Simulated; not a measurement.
# As2Se2Pr2, a composed functional: a self-consistent calculation at fixed positions

Program: an electronic-structure code (development build), plane waves with its own PAW datasets. The cell is a known structure type with other elements put in, at an estimated volume. It was generated, and needn't be a real material.

## Input

Lengths are in Å, energies in eV and positions fractional. Keys for the starting density, mixing and convergence are left out.

```yaml
crystal:
  lattice:
    - [4.090944, 0.0, 0.0]
    - [0.0, 4.090944, 0.0]
    - [0.0, 0.0, 8.602183]
  atoms:
    - { symbol: As, position: [0.0, 0.0, 0.0] }
    - { symbol: As, position: [0.5, 0.5, 0.0] }
    - { symbol: Se, position: [0.5, 0.0, 0.6315] }
    - { symbol: Se, position: [0.0, 0.5, 0.3685] }
    - { symbol: Pr, position: [0.5, 0.0, 0.2696], spin: 2.0 }
    - { symbol: Pr, position: [0.0, 0.5, 0.7304], spin: 2.0 }
kpoints:
  mp_grid: { grid: [5, 5, 2], shift: [0, 0, 0] }
magnetization:
  spin_polarized: true
scf:
  occupations: { method: fermi_dirac }
hamiltonian:
  pseudopotentials: { kind: paw }
  xc: { preset: r2scan0, exx: 0.351 }
basis:
  ecutwfc: 500
```

## Result

- Free energy: -34585.5979 eV per cell, -5764.2663 eV per atom (its zero depends on the PAW datasets)
- Energy extrapolated to zero smearing: -34585.5930 eV per cell
- Valence electrons: 88
- k-points at the start of the run: 12
- Spin: collinear
- Total spin moment of the cell: about 4.0 μB

Electrons near each atom are the smooth valence density's integral over a sphere (radii in Å: As 1.40, Se 1.40, Pr 1.40). The spheres may overlap, only waves up to 11 Å⁻¹ are summed, and the values aren't ionic charges. The spin moments are the program's own, from other spheres that don't overlap.

| Atom | Electrons | Spin moment, μB |
|---|---|---|
| As 1 | 13.97 | 0.00 |
| As 2 | 13.97 | 0.00 |
| Se 3 | 15.18 | -0.07 |
| Se 4 | 15.18 | -0.07 |
| Pr 5 | 10.31 | 2.00 |
| Pr 6 | 10.31 | 2.00 |

Long-wave Fourier components of the smooth valence density, as its integral over the cell times exp(-iG·r), in electrons:

| h k l | d, Å | Re | Im |
|---|---|---|---|
| 0 0 1 | 8.602 | 4.85 | 0.00 |
| 0 0 2 | 4.301 | 6.05 | 0.00 |
| 0 1 1 | 3.694 | 0.00 | 4.08 |
| 0 1 -1 | 3.694 | 0.00 | -4.08 |
| 1 0 1 | 3.694 | 0.00 | -4.08 |
| 1 0 -1 | 3.694 | 0.00 | 4.08 |
| 0 1 2 | 2.964 | 0.00 | -19.0 |
| 0 1 -2 | 2.964 | 0.00 | 19.0 |
| 1 0 2 | 2.964 | 0.00 | 19.0 |
| 1 0 -2 | 2.964 | 0.00 | -19.0 |
| 1 1 0 | 2.893 | -12.2 | 0.00 |
| 1 -1 0 | 2.893 | -12.2 | 0.00 |
| 0 0 3 | 2.867 | 39.5 | 0.00 |
| 1 1 1 | 2.742 | 34.0 | 0.00 |

This state isn't known to be the ground state. A hybrid can settle in a wrong state on a partly filled d or f shell, so these values are doubtful.
